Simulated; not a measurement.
# Ti2O4, LDA: a self-consistent calculation at fixed positions

Program: an electronic-structure code (development build), plane waves with its own PAW datasets. The cell is strained, with displaced atoms. It was generated, and needn't be a real material.

## Input

Lengths are in Å, energies in eV and positions fractional. Keys for the starting density, mixing and convergence are left out.

```yaml
crystal:
  lattice:
    - [-1.98440217, 2.04736623, 4.74057566]
    - [1.85073654, -1.91896732, 4.6364112]
    - [1.90715744, 1.8417226, -4.68954013]
  atoms:
    - { symbol: Ti, position: [0.9917946, 0.99727099, 0.00402793] }
    - { symbol: Ti, position: [0.74701519, 0.23771959, 0.48902313] }
    - { symbol: O, position: [0.15743269, 0.14942086, 0.95484637] }
    - { symbol: O, position: [0.92574301, 0.44134655, 0.50511838] }
    - { symbol: O, position: [0.60182556, 0.08101202, 0.55278766] }
    - { symbol: O, position: [0.80677493, 0.82716543, 0.99816629] }
kpoints:
  mp_grid: { grid: [5, 5, 7], shift: [0.0, 0.0, 0.5] }
magnetization:
  spin_polarized: false
scf:
  occupations: { method: fermi_dirac }
  lower_state_search: "off"
hamiltonian:
  pseudopotentials: { kind: paw }
  xc: lda
basis:
  ecutwfc: 420
```

## Result

- Free energy: -7126.4793 eV per cell, -1187.7466 eV per atom (its zero depends on the PAW datasets)
- Energy extrapolated to zero smearing: -7126.4793 eV per cell
- Valence electrons: 48
- k-points at the start of the run: 88
- Spin: not polarised

Electrons near each atom are the smooth valence density's integral over a sphere (radii in Å: Ti 1.40, O 0.95). The spheres may overlap, only waves up to 11 Å⁻¹ are summed, and the values aren't ionic charges.

| Atom | Electrons |
|---|---|
| Ti 1 | 13.27 |
| Ti 2 | 12.85 |
| O 3 | 5.82 |
| O 4 | 5.88 |
| O 5 | 5.83 |
| O 6 | 5.94 |

Long-wave Fourier components of the smooth valence density, as its integral over the cell times exp(-iG·r), in electrons:

| h k l | d, Å | Re | Im |
|---|---|---|---|
| 1 1 -1 | 4.686 | 0.39 | 0.52 |
| 1 0 0 | 3.623 | 12.9 | 14.3 |
| 0 1 -1 | 3.557 | 11.7 | 10.9 |
| 1 0 -1 | 3.519 | 11.1 | -11.3 |
| 0 1 0 | 3.453 | 13.4 | -11.5 |
| 1 -1 0 | 2.755 | 0.03 | 1.08 |
| 0 0 1 | 2.648 | 0.09 | 2.09 |
| 2 1 -1 | 2.466 | -0.79 | 1.36 |
| 2 1 -2 | 2.435 | -0.32 | -0.28 |
| 2 0 -1 | 2.416 | 2.23 | 0.13 |
| 1 2 -2 | 2.404 | -2.21 | 1.97 |
| 1 2 -1 | 2.369 | -2.52 | -1.54 |
| 2 2 -2 | 2.343 | 8.86 | 1.20 |
| 0 2 -1 | 2.336 | 1.96 | 0.62 |

This state isn't known to be the ground state.
